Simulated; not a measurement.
# HfCo3, a composed functional: a self-consistent calculation at fixed positions

Program: an electronic-structure code (development build), plane waves with its own PAW datasets. The cell is a known structure type with other elements put in, at an estimated volume. It was generated, and needn't be a real material.

## Input

Lengths are in Å, energies in eV and positions fractional. Keys for the starting density, mixing and convergence are left out.

```yaml
crystal:
  lattice:
    - [0.0, 3.45279, 0.0]
    - [3.45279, 0.0, 0.0]
    - [1.726395, 1.726395, -4.017728]
  atoms:
    - { symbol: Hf, position: [0.0, 0.0, 0.0], spin: 0.0 }
    - { symbol: Co, position: [0.5, 0.5, 0.0], spin: 3.0 }
    - { symbol: Co, position: [0.75, 0.25, 0.5], spin: 3.0 }
    - { symbol: Co, position: [0.25, 0.75, 0.5], spin: 3.0 }
kpoints:
  mp_grid: { grid: [6, 6, 5], shift: [0, 0, 0] }
magnetization:
  spin_polarized: true
scf:
  occupations: { method: cold, width: 0.0202 }
hamiltonian:
  pseudopotentials: { kind: paw }
  xc: { preset: r2scan0, exx: 0.222 }
basis:
  ecutwfc: 500
```

## Result

- Free energy: -31116.0966 eV per cell, -7779.0241 eV per atom (its zero depends on the PAW datasets)
- Energy extrapolated to zero smearing: -31116.0966 eV per cell
- Valence electrons: 77
- k-points at the start of the run: 55
- Spin: collinear
- Total spin moment of the cell: about 4.2 μB

Electrons near each atom are the smooth valence density's integral over a sphere (radii in Å: Hf 1.40, Co 1.39). The spheres may overlap, only waves up to 11 Å⁻¹ are summed, and the values aren't ionic charges. The spin moments are the program's own, from other spheres that don't overlap.

| Atom | Electrons | Spin moment, μB |
|---|---|---|
| Hf 1 | 24.66 | -0.20 |
| Co 2 | 17.38 | 1.55 |
| Co 3 | 17.10 | 1.65 |
| Co 4 | 17.10 | 1.65 |

Long-wave Fourier components of the smooth valence density, as its integral over the cell times exp(-iG·r), in electrons:

| h k l | d, Å | Re | Im |
|---|---|---|---|
| 0 0 1 | 4.018 | 6.16 | 0.00 |
| 0 1 0 | 3.172 | 5.05 | 0.00 |
| 0 1 1 | 3.172 | 5.05 | 0.00 |
| 1 0 0 | 3.172 | 5.05 | 0.00 |
| 1 0 1 | 3.172 | 5.05 | 0.00 |
| 1 1 1 | 2.442 | 3.67 | 0.00 |
| 1 -1 0 | 2.442 | 3.67 | 0.00 |
| 0 1 2 | 2.116 | 2.91 | 0.00 |
| 0 1 -1 | 2.116 | 2.91 | 0.00 |
| 1 0 2 | 2.116 | 2.92 | 0.00 |
| 1 0 -1 | 2.116 | 2.91 | 0.00 |
| 1 1 0 | 2.087 | 42.4 | 0.00 |
| 1 1 2 | 2.087 | 42.4 | 0.00 |
| 1 -1 1 | 2.087 | 42.4 | 0.00 |

This state isn't known to be the ground state.
